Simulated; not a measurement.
# S2F2Ru2, PBE: a self-consistent calculation at fixed positions

Program: an electronic-structure code (development build), plane waves with its own PAW datasets. The cell is a known structure type with other elements put in, then strained and with its atoms displaced. It was generated, and needn't be a real material.

## Input

Lengths are in Å, energies in eV and positions fractional. Keys for the starting density, mixing and convergence are left out.

```yaml
crystal:
  lattice:
    - [3.416215, -0.012051, -0.005365]
    - [-0.012051, 3.333646, 0.104243]
    - [-0.00963, 0.187097, 6.112434]
  atoms:
    - { symbol: S, position: [0.267693, 0.232111, 0.646426] }
    - { symbol: S, position: [0.756252, 0.749732, 0.362552] }
    - { symbol: F, position: [0.747662, 0.245464, 0.992395] }
    - { symbol: F, position: [0.247982, 0.768056, 0.000807] }
    - { symbol: Ru, position: [0.253389, 0.256361, 0.228931] }
    - { symbol: Ru, position: [0.753741, 0.74057, 0.777415] }
kpoints:
  mp_grid: { grid: [5, 5, 3], shift: [0.5, 0.0, 0.0] }
magnetization:
  spin_polarized: false
scf:
  occupations: { method: fermi_dirac }
  lower_state_search: "off"
hamiltonian:
  pseudopotentials: { kind: paw }
  xc: pbe
basis:
  ecutwfc: 420
```

## Result

- Free energy: -15173.1606 eV per cell, -2528.8601 eV per atom (its zero depends on the PAW datasets)
- Energy extrapolated to zero smearing: -15173.0645 eV per cell
- Valence electrons: 58
- k-points at the start of the run: 38
- Spin: not polarised

Electrons near each atom are the smooth valence density's integral over a sphere (radii in Å: S 1.32, F 0.96, Ru 1.40). The spheres may overlap, only waves up to 11 Å⁻¹ are summed, and the values aren't ionic charges.

| Atom | Electrons |
|---|---|
| S 1 | 5.42 |
| S 2 | 5.41 |
| F 3 | 6.78 |
| F 4 | 6.78 |
| Ru 5 | 15.14 |
| Ru 6 | 15.24 |

Long-wave Fourier components of the smooth valence density, as its integral over the cell times exp(-iG·r), in electrons:

| h k l | d, Å | Re | Im |
|---|---|---|---|
| 0 0 1 | 6.104 | 11.1 | 0.36 |
| 1 0 0 | 3.416 | -0.21 | 0.01 |
| 0 1 0 | 3.329 | 0.12 | -0.03 |
| 0 0 2 | 3.052 | -9.02 | 1.27 |
| 0 1 1 | 3.002 | -14.3 | 0.29 |
| 1 0 -1 | 2.985 | 15.4 | 0.14 |
| 1 0 1 | 2.977 | -15.2 | 0.37 |
| 0 1 -1 | 2.849 | 14.7 | 0.18 |
| 1 -1 0 | 2.393 | 8.76 | -1.40 |
| 1 1 0 | 2.376 | -8.65 | -0.03 |
| 0 1 2 | 2.322 | -5.23 | 0.12 |
| 1 0 -2 | 2.279 | 7.24 | 0.02 |
| 1 0 2 | 2.273 | -7.16 | 0.56 |
| 1 -1 -1 | 2.263 | -9.34 | -0.13 |

This state isn't known to be the ground state.
